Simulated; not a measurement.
# Na3F3O3Mo, r2SCAN +U: a self-consistent calculation at fixed positions

Program: an electronic-structure code (development build), plane waves with its own PAW datasets. The cell is strained, with displaced atoms. It was generated, and needn't be a real material.

## Input

Lengths are in Å, energies in eV and positions fractional. Keys for the starting density, mixing and convergence are left out.

```yaml
crystal:
  lattice:
    - [-0.070924, -3.138736, 4.486901]
    - [2.642139, -1.695505, -4.540255]
    - [5.656583, 0.071113, -0.040119]
  atoms:
    - { symbol: Na, position: [0.221639, 0.453708, 0.328553] }
    - { symbol: F, position: [0.821206, 0.959235, 0.695833] }
    - { symbol: F, position: [0.34993, 0.147929, 0.709619] }
    - { symbol: F, position: [0.135098, 0.465933, 0.707734] }
    - { symbol: O, position: [0.262685, 0.14794, 0.184121] }
    - { symbol: O, position: [0.672819, 0.931441, 0.135447] }
    - { symbol: O, position: [0.911141, 0.576528, 0.152265] }
    - { symbol: Mo, position: [0.011182, 0.0332, 0.978649] }
    - { symbol: Na, position: [0.724103, 0.45746, 0.784326] }
    - { symbol: Na, position: [0.496639, 0.032679, 0.480353] }
kpoints:
  mp_grid: { grid: [4, 5, 4], shift: [0.0, 0.0, 0.0] }
magnetization:
  spin_polarized: true
scf:
  occupations: { method: fermi_dirac }
hamiltonian:
  pseudopotentials: { kind: paw }
  xc: r2scan
  hubbard:
    projectors: all-electron-ortho-atomic
    sites: [{ species: Mo, l: d, u_eff: 3.32 }]
    double_counting: amf
basis:
  ecutwfc: 500
```

## Result

- Free energy: -13576.6349 eV per cell, -1357.6635 eV per atom (its zero depends on the PAW datasets)
- Energy extrapolated to zero smearing: -13576.6349 eV per cell
- Valence electrons: 80
- k-points at the start of the run: 42
- Spin: collinear, with every site's spin moment under 0.01 μB

Electrons near each atom are the smooth valence density's integral over a sphere (radii in Å: Na 1.40, F 0.96, O 0.95, Mo 1.40). The spheres may overlap, only waves up to 11 Å⁻¹ are summed, and the values aren't ionic charges.

| Atom | Electrons |
|---|---|
| Na 1 | 8.56 |
| F 2 | 6.80 |
| F 3 | 6.81 |
| F 4 | 6.84 |
| O 5 | 5.71 |
| O 6 | 5.76 |
| O 7 | 5.64 |
| Mo 8 | 13.89 |
| Na 9 | 8.43 |
| Na 10 | 8.64 |

Eigenvalues of the Hubbard occupation matrices (spin up; spin down):

- Mo 8 4d: 0.36 0.39 0.39 0.40 0.41; 0.36 0.39 0.39 0.40 0.41

Long-wave Fourier components of the smooth valence density, as its integral over the cell times exp(-iG·r), in electrons:

| h k l | d, Å | Re | Im |
|---|---|---|---|
| 0 0 1 | 4.755 | 4.20 | 5.90 |
| 1 0 0 | 4.533 | 7.43 | -2.75 |
| 1 -1 0 | 4.509 | 6.54 | 1.04 |
| 0 1 1 | 4.487 | 9.15 | 2.93 |
| 0 1 0 | 4.008 | 9.12 | -11.8 |
| 1 -1 -1 | 3.981 | 8.20 | -6.29 |
| 1 0 1 | 3.881 | 6.86 | 8.84 |
| 1 0 -1 | 2.894 | 20.2 | 5.84 |
| 1 -1 1 | 2.843 | 17.6 | -2.19 |
| 0 1 2 | 2.822 | 20.9 | -3.91 |
| 1 -2 -1 | 2.760 | 14.3 | 3.99 |
| 2 -1 0 | 2.737 | 13.8 | 4.92 |
| 1 1 1 | 2.736 | 13.6 | -1.05 |
| 0 1 -1 | 2.474 | -1.93 | 2.06 |

This state isn't known to be the ground state.
